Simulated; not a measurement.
# SmNi2Si2Pt2Mn6, a composed functional: a self-consistent calculation at fixed positions

Program: an electronic-structure code (development build), plane waves with its own PAW datasets. The cell is a stack of two films. It was generated, and needn't be a real material.

## Input

Lengths are in Å, energies in eV and positions fractional. Keys for the starting density, mixing and convergence are left out.

```yaml
crystal:
  lattice:
    - [3.897366, -0.085418, -0.022865]
    - [-0.085418, 3.672585, -0.024301]
    - [-0.074899, -0.079602, 12.7649]
  atoms:
    - { symbol: Sm, position: [0.230648, 0.242985, 0.152883] }
    - { symbol: Ni, position: [0.273773, 0.795012, 0.326232] }
    - { symbol: Ni, position: [0.772314, 0.237252, 0.340408] }
    - { symbol: Si, position: [0.823508, 0.742277, 0.232522] }
    - { symbol: Si, position: [0.785982, 0.690514, 0.035622] }
    - { symbol: Pt, position: [0.51039, 0.871948, 0.61511] }
    - { symbol: Pt, position: [0.453064, 0.908847, 0.901189] }
    - { symbol: Mn, position: [0.967301, 0.954915, 0.46066] }
    - { symbol: Mn, position: [0.984752, 0.904403, 0.767065] }
    - { symbol: Mn, position: [0.003075, 0.471453, 0.623225] }
    - { symbol: Mn, position: [0.043396, 0.401306, 0.897314] }
    - { symbol: Mn, position: [0.51812, 0.453491, 0.459224] }
    - { symbol: Mn, position: [0.497091, 0.447122, 0.74639] }
kpoints:
  mp_grid: { grid: [5, 5, 2], shift: [0.0, 0.5, 0.5] }
magnetization:
  spin_polarized: false
scf:
  occupations: { method: fermi_dirac }
  lower_state_search: "off"
hamiltonian:
  pseudopotentials: { kind: paw }
  xc: { exchange: { pbe: 0.49, rpbe: 0.51 }, correlation: lda }
basis:
  ecutwfc: 420
```

## Result

- Free energy: -70169.4211 eV per cell, -5397.6478 eV per atom (its zero depends on the PAW datasets)
- Energy extrapolated to zero smearing: -70168.8989 eV per cell
- Valence electrons: 186
- k-points at the start of the run: 25
- Spin: not polarised

Electrons near each atom are the smooth valence density's integral over a sphere (radii in Å: Sm 1.40, Ni 1.38, Si 1.40, Pt 1.40, Mn 1.40). The spheres may overlap, only waves up to 11 Å⁻¹ are summed, and the values aren't ionic charges.

| Atom | Electrons |
|---|---|
| Sm 1 | 14.01 |
| Ni 2 | 18.23 |
| Ni 3 | 18.66 |
| Si 4 | 4.10 |
| Si 5 | 3.65 |
| Pt 6 | 17.33 |
| Pt 7 | 17.30 |
| Mn 8 | 15.05 |
| Mn 9 | 14.86 |
| Mn 10 | 14.83 |
| Mn 11 | 14.89 |
| Mn 12 | 15.03 |
| Mn 13 | 14.97 |

Long-wave Fourier components of the smooth valence density, as its integral over the cell times exp(-iG·r), in electrons:

| h k l | d, Å | Re | Im |
|---|---|---|---|
| 0 0 1 | 12.763 | -29.6 | 15.0 |
| 0 0 2 | 6.382 | -13.5 | 28.4 |
| 0 0 3 | 4.255 | 7.50 | 2.14 |
| 1 0 0 | 3.894 | 0.01 | -8.82 |
| 1 0 -1 | 3.737 | 6.57 | -12.3 |
| 1 0 1 | 3.712 | -0.44 | -17.1 |
| 0 1 0 | 3.670 | 2.21 | 2.47 |
| 0 1 -1 | 3.539 | 14.2 | 0.90 |
| 0 1 1 | 3.514 | -12.2 | -14.8 |
| 1 0 -2 | 3.342 | 2.41 | 4.48 |
| 1 0 2 | 3.306 | -6.61 | 7.28 |
| 0 1 -2 | 3.200 | 0.90 | -9.91 |
| 0 0 4 | 3.191 | -26.7 | 5.95 |
| 0 1 2 | 3.163 | -1.29 | 9.48 |

This state isn't known to be the ground state.
